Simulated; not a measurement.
# CrRb2F6, r2SCAN +U: a self-consistent calculation at fixed positions

Program: an electronic-structure code (development build), plane waves with its own PAW datasets. The cell matches entry 1541454 of the Crystallography Open Database, at 0.993 times its volume per atom.

## Input

Lengths are in Å, energies in eV and positions fractional. Keys for the starting density, mixing and convergence are left out.

```yaml
crystal:
  lattice:
    - [0.0, 4.25198185, 4.25198185]
    - [4.25198185, 0.0, 4.25198185]
    - [4.25198185, 4.25198185, 0.0]
  atoms:
    - { symbol: Cr, position: [0.0, 0.0, 0.0] }
    - { symbol: Rb, position: [0.25, 0.25, 0.25] }
    - { symbol: Rb, position: [0.75, 0.75, 0.75] }
    - { symbol: F, position: [0.798, 0.202, 0.202] }
    - { symbol: F, position: [0.202, 0.798, 0.202] }
    - { symbol: F, position: [0.202, 0.798, 0.798] }
    - { symbol: F, position: [0.798, 0.202, 0.798] }
    - { symbol: F, position: [0.202, 0.202, 0.798] }
    - { symbol: F, position: [0.798, 0.798, 0.202] }
kpoints:
  mp_grid: { grid: [4, 4, 4], shift: [0.0, 0.0, 0.0] }
magnetization:
  spin_polarized: true
scf:
  occupations: { method: fermi_dirac }
hamiltonian:
  pseudopotentials: { kind: paw }
  xc: r2scan
  hubbard:
    projectors: all-electron-ortho-atomic
    sites: [{ species: Cr, l: d, u_eff: 1.25 }]
basis:
  ecutwfc: 500
```

## Result

- Free energy: -14804.9730 eV per cell, -1644.9970 eV per atom (its zero depends on the PAW datasets)
- Energy extrapolated to zero smearing: -14804.9723 eV per cell
- Valence electrons: 74
- k-points at the start of the run: 36 (the crystal's symmetry wasn't imposed)
- Spin: collinear
- Total spin moment of the cell: about 2.0 μB

Electrons near each atom are the smooth valence density's integral over a sphere (radii in Å: Cr 1.40, Rb 1.40, F 0.96). The spheres may overlap, only waves up to 11 Å⁻¹ are summed, and the values aren't ionic charges. The spin moments are the program's own, from other spheres that don't overlap.

| Atom | Electrons | Spin moment, μB |
|---|---|---|
| Cr 1 | 17.37 | 1.50 |
| Rb 2 | 7.46 | 0.00 |
| Rb 3 | 7.46 | 0.00 |
| F 4 | 6.82 | 0.02 |
| F 5 | 6.82 | 0.02 |
| F 6 | 6.82 | 0.02 |
| F 7 | 6.82 | 0.02 |
| F 8 | 6.82 | 0.02 |
| F 9 | 6.82 | 0.02 |

Eigenvalues of the Hubbard occupation matrices (spin up; spin down):

- Cr 1 3d: 0.26 0.33 0.33 0.96 0.96; 0.17 0.17 0.21 0.30 0.30

Long-wave Fourier components of the smooth valence density, as its integral over the cell times exp(-iG·r), in electrons:

| h k l | d, Å | Re | Im |
|---|---|---|---|
| 0 0 1 | 4.910 | 23.0 | 0.00 |
| 0 1 0 | 4.910 | 22.9 | 0.00 |
| 1 0 0 | 4.910 | 22.9 | 0.00 |
| 1 1 1 | 4.910 | 22.9 | 0.00 |
| 0 1 1 | 4.252 | 14.0 | 0.00 |
| 1 0 1 | 4.252 | 14.0 | 0.00 |
| 1 1 0 | 4.252 | 14.0 | 0.00 |
| 0 1 -1 | 3.007 | 10.4 | 0.00 |
| 1 0 -1 | 3.007 | 10.4 | 0.00 |
| 1 1 2 | 3.007 | 10.4 | 0.00 |
| 1 2 1 | 3.007 | 10.3 | 0.00 |
| 1 -1 0 | 3.007 | 10.3 | 0.00 |
| 2 1 1 | 3.007 | 10.3 | 0.00 |
| 0 1 2 | 2.564 | 6.28 | 0.00 |

This state isn't known to be the ground state.
